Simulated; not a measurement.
# Pd7B4C4, a composed functional: a self-consistent calculation at fixed positions

Program: an electronic-structure code (development build), plane waves with its own PAW datasets. The cell is a known structure type with other elements put in, at an estimated volume. It was generated, and needn't be a real material.

## Input

Lengths are in Å, energies in eV and positions fractional. Keys for the starting density, mixing and convergence are left out.

```yaml
crystal:
  lattice:
    - [0.0, 3.16626313, 0.0]
    - [3.10474104, 0.0, 0.0]
    - [1.55237103, 1.58313207, -15.8780742]
  atoms:
    - { symbol: Pd, position: [0.64725, 0.64725, 0.7055] }
    - { symbol: Pd, position: [0.35275, 0.35275, 0.2945] }
    - { symbol: B, position: [0.55782, 0.55782, 0.88436] }
    - { symbol: B, position: [0.44218, 0.44218, 0.11564] }
    - { symbol: Pd, position: [0.21445, 0.21445, 0.5711] }
    - { symbol: Pd, position: [0.78555, 0.78555, 0.4289] }
    - { symbol: B, position: [0.52855, 0.02855, 0.9429] }
    - { symbol: B, position: [0.47145, 0.97145, 0.0571] }
    - { symbol: C, position: [0.14722, 0.14722, 0.70556] }
    - { symbol: C, position: [0.85278, 0.85278, 0.29444] }
    - { symbol: Pd, position: [0.08165, 0.08165, 0.8367] }
    - { symbol: Pd, position: [0.91835, 0.91835, 0.1633] }
    - { symbol: Pd, position: [0.0, 0.5, 0.0] }
    - { symbol: C, position: [0.71519, 0.71519, 0.56962] }
    - { symbol: C, position: [0.28481, 0.28481, 0.43038] }
kpoints:
  mp_grid: { grid: [6, 6, 2], shift: [0.0, 0.5, 0.0] }
magnetization:
  spin_polarized: false
scf:
  occupations: { method: cold, width: 0.2683 }
  lower_state_search: "off"
hamiltonian:
  pseudopotentials: { kind: paw }
  xc:
    exchange: { pbe: { weight: 1.0, kappa: 0.523, mu: 0.2417 } }
    correlation: { pbe: { weight: 1.0, beta: 0.0868 } }
basis:
  ecutwfc: 420
```

## Result

- Free energy: -50425.1533 eV per cell, -3361.6769 eV per atom (its zero depends on the PAW datasets)
- Energy extrapolated to zero smearing: -50425.1553 eV per cell
- Valence electrons: 154
- k-points at the start of the run: 36
- Spin: not polarised

Electrons near each atom are the smooth valence density's integral over a sphere (radii in Å: Pd 1.40, B 1.15, C 1.06). The spheres may overlap, only waves up to 11 Å⁻¹ are summed, and the values aren't ionic charges.

| Atom | Electrons |
|---|---|
| Pd 1 | 17.51 |
| Pd 2 | 17.51 |
| B 3 | 2.98 |
| B 4 | 2.98 |
| Pd 5 | 17.58 |
| Pd 6 | 17.58 |
| B 7 | 3.22 |
| B 8 | 3.22 |
| C 9 | 3.71 |
| C 10 | 3.71 |
| Pd 11 | 17.60 |
| Pd 12 | 17.60 |
| Pd 13 | 17.63 |
| C 14 | 3.64 |
| C 15 | 3.64 |

Long-wave Fourier components of the smooth valence density, as its integral over the cell times exp(-iG·r), in electrons:

| h k l | d, Å | Re | Im |
|---|---|---|---|
| 0 0 1 | 15.878 | -5.10 | 0.00 |
| 0 0 2 | 7.939 | -3.04 | 0.00 |
| 0 0 3 | 5.293 | 3.34 | 0.00 |
| 0 0 4 | 3.970 | 2.54 | 0.00 |
| 0 0 5 | 3.176 | 7.72 | 0.00 |
| 1 0 0 | 3.151 | 20.1 | 0.00 |
| 1 0 1 | 3.151 | 20.1 | 0.00 |
| 0 1 1 | 3.090 | 1.81 | 0.00 |
| 0 1 0 | 3.090 | 1.81 | 0.00 |
| 1 0 2 | 3.034 | 14.6 | 0.00 |
| 1 0 -1 | 3.034 | 14.6 | 0.00 |
| 0 1 2 | 2.979 | -3.97 | 0.00 |
| 0 1 -1 | 2.979 | -3.97 | 0.00 |
| 1 0 3 | 2.834 | 9.08 | 0.00 |

This state isn't known to be the ground state.
